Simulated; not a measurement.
# Tl4Si4, PBE: a self-consistent calculation at fixed positions

Program: an electronic-structure code (development build), plane waves with its own PAW datasets. The cell is a known structure type with other elements put in, at an estimated volume. It was generated, and needn't be a real material.

## Input

Lengths are in Å, energies in eV and positions fractional. Keys for the starting density, mixing and convergence are left out.

```yaml
crystal:
  lattice:
    - [2.048242, 3.547659, 0.0]
    - [-2.048242, 3.547659, 0.0]
    - [0.0, 0.0, 13.382853]
  atoms:
    - { symbol: Tl, position: [0.0, 0.0, 0.0] }
    - { symbol: Tl, position: [0.0, 0.0, 0.5] }
    - { symbol: Tl, position: [0.33333, 0.33334, 0.25] }
    - { symbol: Tl, position: [0.66666, 0.66667, 0.75] }
    - { symbol: Si, position: [0.0, 0.0, 0.1875] }
    - { symbol: Si, position: [0.0, 0.0, 0.6875] }
    - { symbol: Si, position: [0.33333, 0.33334, 0.4375] }
    - { symbol: Si, position: [0.66666, 0.66667, 0.9375] }
kpoints:
  mp_grid: { grid: [5, 5, 2], shift: [0.0, 0.0, 0.5] }
magnetization:
  spin_polarized: false
scf:
  occupations: { method: cold, width: 0.164 }
  lower_state_search: "off"
hamiltonian:
  pseudopotentials: { kind: paw }
  xc: pbe
basis:
  ecutwfc: 420
```

## Result

- Free energy: -48312.7958 eV per cell, -6039.0995 eV per atom (its zero depends on the PAW datasets)
- Energy extrapolated to zero smearing: -48312.7937 eV per cell
- Valence electrons: 68
- k-points at the start of the run: 5
- Spin: not polarised

Electrons near each atom are the smooth valence density's integral over a sphere (radii in Å: Tl 1.40, Si 1.40). The spheres may overlap, only waves up to 11 Å⁻¹ are summed, and the values aren't ionic charges.

| Atom | Electrons |
|---|---|
| Tl 1 | 11.62 |
| Tl 2 | 11.62 |
| Tl 3 | 11.62 |
| Tl 4 | 11.62 |
| Si 5 | 3.43 |
| Si 6 | 3.43 |
| Si 7 | 3.43 |
| Si 8 | 3.43 |

Long-wave Fourier components of the smooth valence density, as its integral over the cell times exp(-iG·r), in electrons:

| h k l | d, Å | Re | Im |
|---|---|---|---|
| 0 1 0 | 3.548 | 9.68 | 0.00 |
| 1 0 0 | 3.548 | 9.68 | 0.00 |
| 1 1 0 | 3.548 | 9.68 | 0.00 |
| 0 1 1 | 3.429 | -14.6 | 2.35 |
| 0 1 -1 | 3.429 | 14.6 | 2.35 |
| 1 0 1 | 3.429 | -14.6 | 2.35 |
| 1 0 -1 | 3.429 | 14.6 | 2.35 |
| 1 1 1 | 3.429 | 14.6 | -2.35 |
| 1 1 -1 | 3.429 | -14.6 | -2.35 |
| 0 0 4 | 3.346 | 30.7 | 5.56 |
| 0 1 2 | 3.134 | 19.1 | -2.51 |
| 0 1 -2 | 3.134 | 19.1 | 2.51 |
| 1 0 2 | 3.134 | 19.1 | -2.51 |
| 1 0 -2 | 3.134 | 19.1 | 2.51 |

This state isn't known to be the ground state.
